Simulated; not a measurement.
# CoAg2, HSE06: a self-consistent calculation at fixed positions

Program: an electronic-structure code (development build), plane waves with its own PAW datasets. The cell is a known structure type with other elements put in, at an estimated volume. It was generated, and needn't be a real material.

## Input

Lengths are in Å, energies in eV and positions fractional. Keys for the starting density, mixing and convergence are left out.

```yaml
crystal:
  lattice:
    - [4.253303, 0.0, 0.0]
    - [0.0, 4.253303, 0.0]
    - [0.0, 0.0, 2.80189]
  atoms:
    - { symbol: Co, position: [0.0, 0.0, 0.0] }
    - { symbol: Ag, position: [0.0, 0.5, 0.5] }
    - { symbol: Ag, position: [0.5, 0.0, 0.5] }
kpoints:
  mp_grid: { grid: [3, 3, 4], shift: [0, 0, 0] }
magnetization:
  spin_polarized: false
scf:
  occupations: { method: fermi_dirac }
hamiltonian:
  pseudopotentials: { kind: paw }
  xc: hse06
basis:
  ecutwfc: 420
```

## Result

The hybrid ran on the mesh above. Its free energy and density were then corrected to a 4×4×6 mesh, by adding the change that a PBE run showed between the two meshes.

- Free energy: -20308.6086 eV per cell, -6769.5362 eV per atom (its zero depends on the PAW datasets)
- Valence electrons: 55
- k-points at the start of the run: 9
- Spin: not polarised

Electrons near each atom are the smooth valence density's integral over a sphere (radii in Å: Co 1.39, Ag 1.40). The spheres may overlap, only waves up to 11 Å⁻¹ are summed, and the values aren't ionic charges.

| Atom | Electrons |
|---|---|
| Co 1 | 16.82 |
| Ag 2 | 18.24 |
| Ag 3 | 18.24 |

Long-wave Fourier components of the smooth valence density, as its integral over the cell times exp(-iG·r), in electrons:

| h k l | d, Å | Re | Im |
|---|---|---|---|
| 0 1 0 | 4.253 | 14.5 | 0.00 |
| 1 0 0 | 4.253 | 14.5 | 0.00 |
| 1 1 0 | 3.007 | -12.6 | 0.00 |
| 1 -1 0 | 3.007 | -12.6 | 0.00 |
| 0 0 1 | 2.802 | -11.8 | 0.00 |
| 0 1 1 | 2.340 | 10.9 | 0.00 |
| 0 1 -1 | 2.340 | 10.9 | 0.00 |
| 1 0 1 | 2.340 | 10.9 | 0.00 |
| 1 0 -1 | 2.340 | 10.9 | 0.00 |
| 0 2 0 | 2.127 | 28.2 | 0.00 |
| 2 0 0 | 2.127 | 28.2 | 0.00 |
| 1 1 1 | 2.050 | 27.2 | 0.00 |
| 1 1 -1 | 2.050 | 27.2 | 0.00 |
| 1 -1 1 | 2.050 | 27.2 | 0.00 |

This state isn't known to be the ground state.
